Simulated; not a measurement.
# AgAsSe2, PBE: a self-consistent calculation at fixed positions

Program: an electronic-structure code (development build), plane waves with its own PAW datasets. The cell is strained, with displaced atoms. It was generated, and needn't be a real material.

## Input

Lengths are in Å, energies in eV and positions fractional. Keys for the starting density, mixing and convergence are left out.

```yaml
crystal:
  lattice:
    - [3.826807, 0.000726, -0.032466]
    - [-1.912775, 3.282918, -0.007433]
    - [-1.969517, 1.046653, 6.635417]
  atoms:
    - { symbol: Ag, position: [0.502216, 0.480065, 0.503542] }
    - { symbol: As, position: [0.009755, 0.055464, 0.994314] }
    - { symbol: Se, position: [0.236806, 0.730645, 0.778953] }
    - { symbol: Se, position: [0.758187, 0.247388, 0.235379] }
kpoints:
  mp_grid: { grid: [6, 6, 3], shift: [0.0, 0.5, 0.5] }
magnetization:
  spin_polarized: false
scf:
  occupations: { method: fermi_dirac }
  lower_state_search: "off"
hamiltonian:
  pseudopotentials: { kind: paw }
  xc: pbe
basis:
  ecutwfc: 420
```

## Result

- Free energy: -23384.9553 eV per cell, -5846.2388 eV per atom (its zero depends on the PAW datasets)
- Energy extrapolated to zero smearing: -23384.9476 eV per cell
- Valence electrons: 66
- k-points at the start of the run: 54
- Spin: not polarised

Electrons near each atom are the smooth valence density's integral over a sphere (radii in Å: Ag 1.40, As 1.40, Se 1.40). The spheres may overlap, only waves up to 11 Å⁻¹ are summed, and the values aren't ionic charges.

| Atom | Electrons |
|---|---|
| Ag 1 | 17.95 |
| As 2 | 13.89 |
| Se 3 | 15.08 |
| Se 4 | 15.02 |

Long-wave Fourier components of the smooth valence density, as the integral over the cell of the density times exp(-iG·r), in electrons:

| h k l | d, Å | Re | Im |
|---|---|---|---|
| 0 0 1 | 6.626 | 0.21 | 0.66 |
| 0 0 2 | 3.313 | 1.88 | 2.14 |
| 1 -1 -1 | 3.265 | -6.57 | 4.15 |
| 1 0 0 | 3.250 | -1.36 | -0.41 |
| 0 1 0 | 3.247 | -4.61 | -5.23 |
| 1 0 -1 | 3.158 | 1.39 | -2.21 |
| 1 -1 0 | 3.130 | 0.42 | 2.27 |
| 0 1 1 | 3.104 | 0.45 | -2.32 |
| 1 -1 -2 | 2.762 | 40.7 | 1.59 |
| 0 1 -1 | 2.757 | 40.5 | 0.54 |
| 1 0 1 | 2.725 | 41.3 | -1.25 |
| 1 0 -2 | 2.570 | -8.77 | -2.21 |
| 1 -1 1 | 2.533 | -4.83 | 4.79 |
| 0 1 2 | 2.514 | -6.65 | -3.19 |

This state isn't known to be the ground state.
